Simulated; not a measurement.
# SrF2, r2SCAN: a self-consistent calculation at fixed positions

Program: an electronic-structure code (development build), plane waves with its own PAW datasets. The cell matches entry 9016413 of the Crystallography Open Database, at 0.986 times its volume per atom.

## Input

Lengths are in Å, energies in eV and positions fractional. Keys for the starting density, mixing and convergence are left out.

```yaml
crystal:
  lattice:
    - [0.0, 2.842846, 2.842846]
    - [2.842846, 0.0, 2.842846]
    - [2.842846, 2.842846, 0.0]
  atoms:
    - { symbol: Sr, position: [0.0, 0.0, 0.0] }
    - { symbol: F, position: [0.25, 0.25, 0.25] }
    - { symbol: F, position: [0.75, 0.75, 0.75] }
kpoints:
  mp_grid: { grid: [6, 6, 6], shift: [0.0, 0.0, 0.0] }
magnetization:
  spin_polarized: false
scf:
  occupations: { method: fermi_dirac }
  lower_state_search: "off"
hamiltonian:
  pseudopotentials: { kind: paw }
  xc: r2scan
basis:
  ecutwfc: 500
```

## Result

- Free energy: -5181.5182 eV per cell, -1727.1727 eV per atom (its zero depends on the PAW datasets)
- Energy extrapolated to zero smearing: -5181.5182 eV per cell
- Valence electrons: 24
- k-points at the start of the run: 16
- Spin: not polarised

Electrons near each atom are the smooth valence density's integral over a sphere (radii in Å: Sr 1.40, F 0.96). The spheres may overlap, only waves up to 11 Å⁻¹ are summed, and the values aren't ionic charges.

| Atom | Electrons |
|---|---|
| Sr 1 | 8.10 |
| F 2 | 6.77 |
| F 3 | 6.77 |

Long-wave Fourier components of the smooth valence density, as its integral over the cell times exp(-iG·r), in electrons:

| h k l | d, Å | Re | Im |
|---|---|---|---|
| 0 1 0 | 3.283 | 5.21 | 0.00 |
| 1 0 0 | 3.283 | 5.21 | 0.00 |
| 0 0 1 | 3.283 | 5.21 | 0.00 |
| 1 1 1 | 3.283 | 5.21 | 0.00 |
| 0 1 1 | 2.843 | -6.45 | 0.00 |
| 1 0 1 | 2.843 | -6.45 | 0.00 |
| 1 1 0 | 2.843 | -6.45 | 0.00 |
| 0 1 -1 | 2.010 | 10.4 | 0.00 |
| 1 0 -1 | 2.010 | 10.4 | 0.00 |
| 1 1 2 | 2.010 | 10.4 | 0.00 |
| 1 2 1 | 2.010 | 10.4 | 0.00 |
| 1 -1 0 | 2.010 | 10.4 | 0.00 |
| 2 1 1 | 2.010 | 10.4 | 0.00 |
| 0 2 1 | 1.714 | 1.45 | 0.00 |

This state isn't known to be the ground state.
